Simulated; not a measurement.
# B2P2, a composed functional: a self-consistent calculation at fixed positions

Program: an electronic-structure code (development build), plane waves with its own PAW datasets. The cell is a crystal's, with a point defect. It was generated, and needn't be a real material.

## Input

Lengths are in Å, energies in eV and positions fractional. Keys for the starting density, mixing and convergence are left out.

```yaml
crystal:
  lattice:
    - [-2.303246, -0.048993, 2.338336]
    - [2.309005, 0.01416, 2.344094]
    - [0.063153, 4.784933, -0.034833]
  atoms:
    - { symbol: B, position: [0.001782, 0.466401, 0.212999] }
    - { symbol: P, position: [0.471946, 0.004279, 0.738608] }
    - { symbol: P, position: [0.022274, 0.966243, 0.035475] }
    - { symbol: B, position: [0.465452, 0.478502, 0.495231] }
kpoints:
  mp_grid: { grid: [6, 6, 4], shift: [0.5, 0.5, 0.0] }
magnetization:
  spin_polarized: false
scf:
  occupations: { method: fermi_dirac }
  lower_state_search: "off"
hamiltonian:
  pseudopotentials: { kind: paw }
  xc: { exchange: r2scan, correlation: pbesol }
basis:
  ecutwfc: 500
```

## Result

- Free energy: -1837.0145 eV per cell, -459.2536 eV per atom (its zero depends on the PAW datasets)
- Energy extrapolated to zero smearing: -1837.0089 eV per cell
- Valence electrons: 16
- k-points at the start of the run: 72
- Spin: not polarised

Electrons near each atom are the smooth valence density's integral over a sphere (radii in Å: B 1.15, P 1.39). The spheres may overlap, only waves up to 11 Å⁻¹ are summed, and the values aren't ionic charges.

| Atom | Electrons |
|---|---|
| B 1 | 3.13 |
| P 2 | 5.14 |
| P 3 | 5.38 |
| B 4 | 2.77 |

Long-wave Fourier components of the smooth valence density, as its integral over the cell times exp(-iG·r), in electrons:

| h k l | d, Å | Re | Im |
|---|---|---|---|
| 0 0 1 | 4.783 | 1.20 | 0.27 |
| 0 1 0 | 3.290 | 0.87 | -0.18 |
| 1 0 0 | 3.281 | 0.10 | -0.99 |
| 1 0 -1 | 2.744 | 2.71 | 2.96 |
| 0 1 1 | 2.722 | 1.97 | 2.74 |
| 0 1 -1 | 2.700 | 2.28 | -1.94 |
| 1 0 1 | 2.669 | 2.90 | -2.63 |
| 0 0 2 | 2.392 | -0.02 | -0.86 |
| 1 1 0 | 2.341 | -0.10 | 0.05 |
| 1 -1 0 | 2.305 | -0.07 | -0.18 |
| 1 1 -1 | 2.115 | -0.12 | -0.17 |
| 1 -1 -1 | 2.099 | -0.41 | -0.13 |
| 1 1 1 | 2.091 | -0.13 | -0.23 |
| 1 -1 1 | 2.055 | 0.01 | -0.16 |

This state isn't known to be the ground state.
